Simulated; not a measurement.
# Bi4S4Br4, PBE: a self-consistent calculation at fixed positions

Program: an electronic-structure code (development build), plane waves with its own PAW datasets. The cell is a slab in vacuum. It was generated, and needn't be a real material.

## Input

Lengths are in Å, energies in eV and positions fractional. Keys for the starting density, mixing and convergence are left out.

```yaml
crystal:
  lattice:
    - [4.019671, 0.0, 0.0]
    - [-0.366957, -9.654368, 0.0]
    - [0.0, 0.0, 22.46179083]
  atoms:
    - { symbol: Bi, position: [0.194768, 0.13761, 0.40211062] }
    - { symbol: Bi, position: [0.848048, 0.865931, 0.64365086] }
    - { symbol: Bi, position: [0.236707, 0.354345, 0.58842895] }
    - { symbol: Bi, position: [0.784347, 0.621131, 0.4865647] }
    - { symbol: S, position: [0.249096, 0.034113, 0.63547302] }
    - { symbol: S, position: [0.780908, 0.950353, 0.4258509] }
    - { symbol: S, position: [0.200061, 0.475561, 0.45483522] }
    - { symbol: S, position: [0.765794, 0.541239, 0.60353123] }
    - { symbol: Br, position: [0.295498, 0.821683, 0.52437171] }
    - { symbol: Br, position: [0.758974, 0.179255, 0.5471972] }
    - { symbol: Br, position: [0.226045, 0.691838, 0.35634914] }
    - { symbol: Br, position: [0.776944, 0.327444, 0.36815929] }
kpoints:
  mp_grid: { grid: [5, 2, 1], shift: [0.5, 0.5, 0.0] }
magnetization:
  spin_polarized: false
scf:
  occupations: { method: fermi_dirac }
hamiltonian:
  pseudopotentials: { kind: paw }
  xc: pbe
basis:
  ecutwfc: 420
efield:
  axis: 3
  dipole_correction: true
  amplitude: 0.021
```

## Result

- Free energy: -64326.8251 eV per cell, -5360.5688 eV per atom (its zero depends on the PAW datasets)
- Energy extrapolated to zero smearing: -64326.7492 eV per cell
- Valence electrons: 112
- k-points at the start of the run: 5
- Spin: not polarised

Electrons near each atom are the smooth valence density's integral over a sphere (radii in Å: Bi 1.40, S 1.32, Br 1.40). The spheres may overlap, only waves up to 11 Å⁻¹ are summed, and the values aren't ionic charges.

| Atom | Electrons |
|---|---|
| Bi 1 | 12.69 |
| Bi 2 | 12.80 |
| Bi 3 | 12.68 |
| Bi 4 | 12.77 |
| S 5 | 5.37 |
| S 6 | 5.16 |
| S 7 | 5.33 |
| S 8 | 5.27 |
| Br 9 | 6.06 |
| Br 10 | 6.12 |
| Br 11 | 5.89 |
| Br 12 | 6.10 |

Long-wave Fourier components of the smooth valence density, as its integral over the cell times exp(-iG·r), in electrons:

| h k l | d, Å | Re | Im |
|---|---|---|---|
| 0 0 1 | 22.462 | -90.4 | 5.81 |
| 0 0 2 | 11.231 | 40.2 | -6.88 |
| 0 1 0 | 9.654 | -0.21 | -0.09 |
| 0 1 1 | 8.870 | -2.11 | 4.49 |
| 0 1 -1 | 8.870 | 8.79 | -2.90 |
| 0 0 3 | 7.487 | 7.11 | 2.56 |
| 0 1 2 | 7.321 | -4.25 | -1.76 |
| 0 1 -2 | 7.321 | -15.7 | 0.33 |
| 0 1 3 | 5.917 | 14.5 | -10.8 |
| 0 1 -3 | 5.917 | 14.2 | 3.02 |
| 0 0 4 | 5.615 | -27.9 | 3.47 |
| 0 1 4 | 4.854 | -21.0 | 25.5 |
| 0 1 -4 | 4.854 | -4.89 | 0.88 |
| 0 2 0 | 4.827 | -2.54 | 0.41 |

This state isn't known to be the ground state.
